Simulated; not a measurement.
# Sb4Te4Se2S, PBE: a self-consistent calculation at fixed positions

Program: an electronic-structure code (development build), plane waves with its own PAW datasets. The cell is a crystal's, with a point defect. It was generated, and needn't be a real material.

## Input

Lengths are in Å, energies in eV and positions fractional. Keys for the starting density, mixing and convergence are left out.

```yaml
crystal:
  lattice:
    - [6.558846, 3.75931, -0.080524]
    - [-2.162209, 3.717615, -0.003633]
    - [2.094676, 1.190219, 10.208318]
  atoms:
    - { symbol: Sb, position: [0.099834, 0.486508, 0.18104] }
    - { symbol: Sb, position: [0.602902, 0.006349, 0.19127] }
    - { symbol: Sb, position: [0.390753, 0.977342, 0.822376] }
    - { symbol: Sb, position: [0.8915, 0.488507, 0.820245] }
    - { symbol: Te, position: [0.217783, 0.990095, 0.34743] }
    - { symbol: Te, position: [0.715298, 0.511139, 0.359691] }
    - { symbol: Te, position: [0.273092, 0.50355, 0.647119] }
    - { symbol: Te, position: [0.800421, 0.996314, 0.644484] }
    - { symbol: Se, position: [0.999132, 0.008941, 0.002581] }
    - { symbol: Se, position: [0.501691, 0.478488, 0.995484] }
    - { symbol: S, position: [0.003775, 0.442013, 0.444851] }
kpoints:
  mp_grid: { grid: [3, 4, 2], shift: [0.5, 0.5, 0.5] }
magnetization:
  spin_polarized: true
scf:
  occupations: { method: fermi_dirac }
hamiltonian:
  pseudopotentials: { kind: paw }
  xc: pbe
total_charge: -1
basis:
  ecutwfc: 420
```

## Result

- Free energy: -65688.5314 eV per cell, -5971.6847 eV per atom (its zero depends on the PAW datasets)
- Energy extrapolated to zero smearing: -65688.4528 eV per cell
- Valence electrons: 163
- k-points at the start of the run: 12
- Spin: collinear, with every site's spin moment under 0.01 μB

Electrons near each atom are the smooth valence density's integral over a sphere (radii in Å: Sb 1.40, Te 1.40, Se 1.40, S 1.32). The spheres may overlap, only waves up to 11 Å⁻¹ are summed, and the values aren't ionic charges.

| Atom | Electrons |
|---|---|
| Sb 1 | 12.95 |
| Sb 2 | 12.95 |
| Sb 3 | 12.87 |
| Sb 4 | 12.91 |
| Te 5 | 14.09 |
| Te 6 | 14.08 |
| Te 7 | 14.05 |
| Te 8 | 14.04 |
| Se 9 | 14.90 |
| Se 10 | 14.88 |
| S 11 | 5.36 |

Long-wave Fourier components of the smooth valence density, as its integral over the cell times exp(-iG·r), in electrons:

| h k l | d, Å | Re | Im |
|---|---|---|---|
| 0 0 1 | 10.233 | 12.1 | -2.29 |
| 1 0 0 | 7.376 | 7.56 | -0.36 |
| 1 0 1 | 6.724 | -5.13 | -1.06 |
| 1 0 -1 | 5.444 | -5.17 | -0.50 |
| 0 0 2 | 5.117 | -14.3 | 4.52 |
| 1 0 2 | 4.716 | 1.99 | -0.26 |
| 0 1 0 | 4.301 | -3.68 | -2.38 |
| 0 1 -1 | 3.967 | 4.92 | -2.14 |
| 0 1 1 | 3.962 | 1.91 | -3.06 |
| 1 0 -2 | 3.829 | 3.57 | 3.31 |
| 2 0 1 | 3.741 | -1.74 | -1.68 |
| 1 -1 0 | 3.725 | -2.61 | 1.55 |
| 1 1 0 | 3.706 | -0.53 | -3.07 |
| 2 0 0 | 3.688 | -1.34 | 0.86 |

This state isn't known to be the ground state.
